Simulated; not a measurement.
# Sb2Na5, PBE0: a self-consistent calculation at fixed positions

Program: an electronic-structure code (development build), plane waves with its own PAW datasets. The cell is a crystal's, with a point defect. It was generated, and needn't be a real material.

## Input

Lengths are in Å, energies in eV and positions fractional. Keys for the starting density, mixing and convergence are left out.

```yaml
crystal:
  lattice:
    - [5.190451, 0.001217, 0.017081]
    - [-2.594172, 4.576276, 0.02487]
    - [0.03029, 0.068413, 9.261773]
  atoms:
    - { symbol: Sb, position: [0.347271, 0.683367, 0.236899] }
    - { symbol: Sb, position: [0.671437, 0.31358, 0.742287] }
    - { symbol: Na, position: [0.992579, 0.004401, 0.749306] }
    - { symbol: Na, position: [0.372108, 0.703164, 0.580309] }
    - { symbol: Na, position: [0.657083, 0.328339, 0.078294] }
    - { symbol: Na, position: [0.304853, 0.634231, 0.908657] }
    - { symbol: Na, position: [0.699051, 0.353857, 0.411693] }
kpoints:
  mp_grid: { grid: [3, 3, 1], shift: [0, 0, 0] }
magnetization:
  spin_polarized: false
scf:
  occupations: { method: fermi_dirac }
hamiltonian:
  pseudopotentials: { kind: paw }
  xc: pbe0
basis:
  ecutwfc: 420
```

## Result

The hybrid ran on the mesh above. Its free energy and density were then corrected to a 4×4×2 mesh, by adding the change that a PBE run showed between the two meshes.

- Free energy: -20411.5663 eV per cell, -2915.9380 eV per atom (its zero depends on the PAW datasets)
- Valence electrons: 75
- k-points at the start of the run: 5
- Spin: not polarised

Electrons near each atom are the smooth valence density's integral over a sphere (radii in Å: Sb 1.40, Na 1.40). The spheres may overlap, only waves up to 11 Å⁻¹ are summed, and the values aren't ionic charges.

| Atom | Electrons |
|---|---|
| Sb 1 | 13.00 |
| Sb 2 | 13.19 |
| Na 3 | 8.34 |
| Na 4 | 8.26 |
| Na 5 | 8.25 |
| Na 6 | 8.28 |
| Na 7 | 8.24 |

Long-wave Fourier components of the smooth valence density, as its integral over the cell times exp(-iG·r), in electrons:

| h k l | d, Å | Re | Im |
|---|---|---|---|
| 0 0 1 | 9.261 | 0.41 | 8.87 |
| 0 0 2 | 4.630 | -16.4 | -2.18 |
| 0 1 0 | 4.577 | -17.2 | -0.23 |
| 1 0 0 | 4.516 | -19.1 | 2.07 |
| 1 -1 0 | 4.514 | -21.1 | 1.77 |
| 0 1 1 | 4.127 | 6.32 | 6.81 |
| 1 0 1 | 4.080 | -5.79 | 4.77 |
| 0 1 -1 | 4.079 | -9.62 | -8.71 |
| 1 -1 -1 | 4.060 | -4.17 | -5.71 |
| 1 -1 1 | 4.055 | 5.10 | 6.63 |
| 1 0 -1 | 4.038 | 6.66 | -10.6 |
| 0 1 2 | 3.279 | -4.77 | -2.32 |
| 1 0 2 | 3.254 | -3.47 | 4.15 |
| 1 -1 -2 | 3.235 | -3.12 | -1.70 |

This state isn't known to be the ground state.
